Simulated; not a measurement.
# Sm2P4Cu2, PBE: a self-consistent calculation at fixed positions

Program: an electronic-structure code (development build), plane waves with its own PAW datasets. The cell matches entry 1536027 of the Crystallography Open Database, at 0.984 times its volume per atom.

## Input

Lengths are in Å, energies in eV and positions fractional. Keys for the starting density, mixing and convergence are left out.

```yaml
crystal:
  lattice:
    - [0.0, 3.818008, 0.0]
    - [3.818008, 0.0, 0.0]
    - [1.909004, 1.909004, -9.662374]
  atoms:
    - { symbol: Sm, position: [0.117, 0.117, 0.766] }
    - { symbol: Sm, position: [0.883, 0.883, 0.234] }
    - { symbol: P, position: [0.342, 0.342, 0.316] }
    - { symbol: P, position: [0.658, 0.658, 0.684] }
    - { symbol: Cu, position: [0.75, 0.25, 0.5] }
    - { symbol: Cu, position: [0.25, 0.75, 0.5] }
    - { symbol: P, position: [0.5, 0.0, 0.0] }
    - { symbol: P, position: [0.0, 0.5, 0.0] }
kpoints:
  mp_grid: { grid: [5, 5, 2], shift: [0.0, 0.0, 0.5] }
magnetization:
  spin_polarized: false
scf:
  occupations: { method: fermi_dirac }
  lower_state_search: "off"
hamiltonian:
  pseudopotentials: { kind: paw }
  xc: pbe
basis:
  ecutwfc: 420
```

## Result

- Free energy: -32759.5851 eV per cell, -4094.9481 eV per atom (its zero depends on the PAW datasets)
- Energy extrapolated to zero smearing: -32758.8888 eV per cell
- Valence electrons: 90
- k-points at the start of the run: 15
- Spin: not polarised

Electrons near each atom are the smooth valence density's integral over a sphere (radii in Å: Sm 1.40, P 1.39, Cu 1.40). The spheres may overlap, only waves up to 11 Å⁻¹ are summed, and the values aren't ionic charges.

| Atom | Electrons |
|---|---|
| Sm 1 | 13.85 |
| Sm 2 | 13.85 |
| P 3 | 4.63 |
| P 4 | 4.63 |
| Cu 5 | 18.54 |
| Cu 6 | 18.54 |
| P 7 | 4.38 |
| P 8 | 4.38 |

Long-wave Fourier components of the smooth valence density, as its integral over the cell times exp(-iG·r), in electrons:

| h k l | d, Å | Re | Im |
|---|---|---|---|
| 0 0 1 | 9.662 | -28.5 | 0.00 |
| 0 0 2 | 4.831 | 12.0 | 0.00 |
| 0 1 0 | 3.746 | 12.6 | 0.00 |
| 0 1 1 | 3.746 | 12.6 | 0.00 |
| 1 0 0 | 3.746 | 12.6 | 0.00 |
| 1 0 1 | 3.746 | 12.6 | 0.00 |
| 0 1 2 | 3.284 | -6.90 | 0.00 |
| 0 1 -1 | 3.284 | -6.90 | 0.00 |
| 1 0 2 | 3.284 | -6.90 | 0.00 |
| 1 0 -1 | 3.284 | -6.90 | 0.00 |
| 0 0 3 | 3.221 | -27.7 | 0.00 |
| 0 1 3 | 2.716 | -14.0 | 0.00 |
| 0 1 -2 | 2.716 | -14.0 | 0.00 |
| 1 0 3 | 2.716 | -14.0 | 0.00 |

This state isn't known to be the ground state.
